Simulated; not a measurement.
# Ba3As4Li4, r2SCAN: a self-consistent calculation at fixed positions

Program: an electronic-structure code (development build), plane waves with its own PAW datasets. The cell is strained, with displaced atoms. It was generated, and needn't be a real material.

## Input

Lengths are in Å, energies in eV and positions fractional. Keys for the starting density, mixing and convergence are left out.

```yaml
crystal:
  lattice:
    - [-0.03304, 7.031548, 0.125909]
    - [4.559445, -0.021663, -9.4e-05]
    - [2.263359, 3.36766, -7.749746]
  atoms:
    - { symbol: Ba, position: [0.008021, 0.003345, 0.984583] }
    - { symbol: Ba, position: [0.628955, 0.123727, 0.737145] }
    - { symbol: Ba, position: [0.361432, 0.85566, 0.254823] }
    - { symbol: As, position: [0.68147, 0.520801, 8.7e-05] }
    - { symbol: As, position: [0.327426, 0.479616, 0.001695] }
    - { symbol: As, position: [0.212128, 0.245221, 0.572414] }
    - { symbol: As, position: [0.7883, 0.783225, 0.425269] }
    - { symbol: Li, position: [0.605205, 0.320311, 0.367304] }
    - { symbol: Li, position: [0.031788, 0.29852, 0.364957] }
    - { symbol: Li, position: [0.375522, 0.68874, 0.634561] }
    - { symbol: Li, position: [0.974277, 0.667545, 0.635306] }
kpoints:
  mp_grid: { grid: [3, 4, 3], shift: [0.5, 0.5, 0.5] }
magnetization:
  spin_polarized: false
scf:
  occupations: { method: gaussian, width: 0.1532 }
  lower_state_search: "off"
hamiltonian:
  pseudopotentials: { kind: paw }
  xc: r2scan
basis:
  ecutwfc: 500
```

## Result

- Free energy: -38184.0005 eV per cell, -3471.2728 eV per atom (its zero depends on the PAW datasets)
- Energy extrapolated to zero smearing: -38184.0005 eV per cell
- Valence electrons: 102
- k-points at the start of the run: 18
- Spin: not polarised

Electrons near each atom are the smooth valence density's integral over a sphere (radii in Å: Ba 1.40, As 1.40, Li 1.40). The spheres may overlap, only waves up to 11 Å⁻¹ are summed, and the values aren't ionic charges.

| Atom | Electrons |
|---|---|
| Ba 1 | 7.41 |
| Ba 2 | 7.44 |
| Ba 3 | 7.45 |
| As 4 | 14.18 |
| As 5 | 14.20 |
| As 6 | 14.20 |
| As 7 | 14.14 |
| Li 8 | 2.70 |
| Li 9 | 2.74 |
| Li 10 | 2.72 |
| Li 11 | 2.76 |

Long-wave Fourier components of the smooth valence density, as its integral over the cell times exp(-iG·r), in electrons:

| h k l | d, Å | Re | Im |
|---|---|---|---|
| 0 0 1 | 7.809 | 2.93 | 0.44 |
| 1 0 0 | 6.496 | -6.97 | -0.67 |
| 1 0 1 | 6.326 | -8.20 | 0.55 |
| 0 1 0 | 4.377 | -11.6 | 0.01 |
| 0 1 1 | 4.376 | -5.96 | 0.51 |
| 1 0 -1 | 4.256 | -14.7 | -0.36 |
| 1 0 2 | 4.114 | -15.2 | 1.50 |
| 0 0 2 | 3.905 | 31.7 | 0.40 |
| 1 -1 0 | 3.841 | 29.1 | 1.93 |
| 1 1 1 | 3.808 | 23.7 | -3.40 |
| 2 0 1 | 3.514 | 15.1 | 1.45 |
| 1 -1 -1 | 3.474 | -0.29 | -1.72 |
| 1 1 0 | 3.450 | -6.96 | 1.38 |
| 0 1 -1 | 3.430 | -28.6 | 0.65 |

This state isn't known to be the ground state.
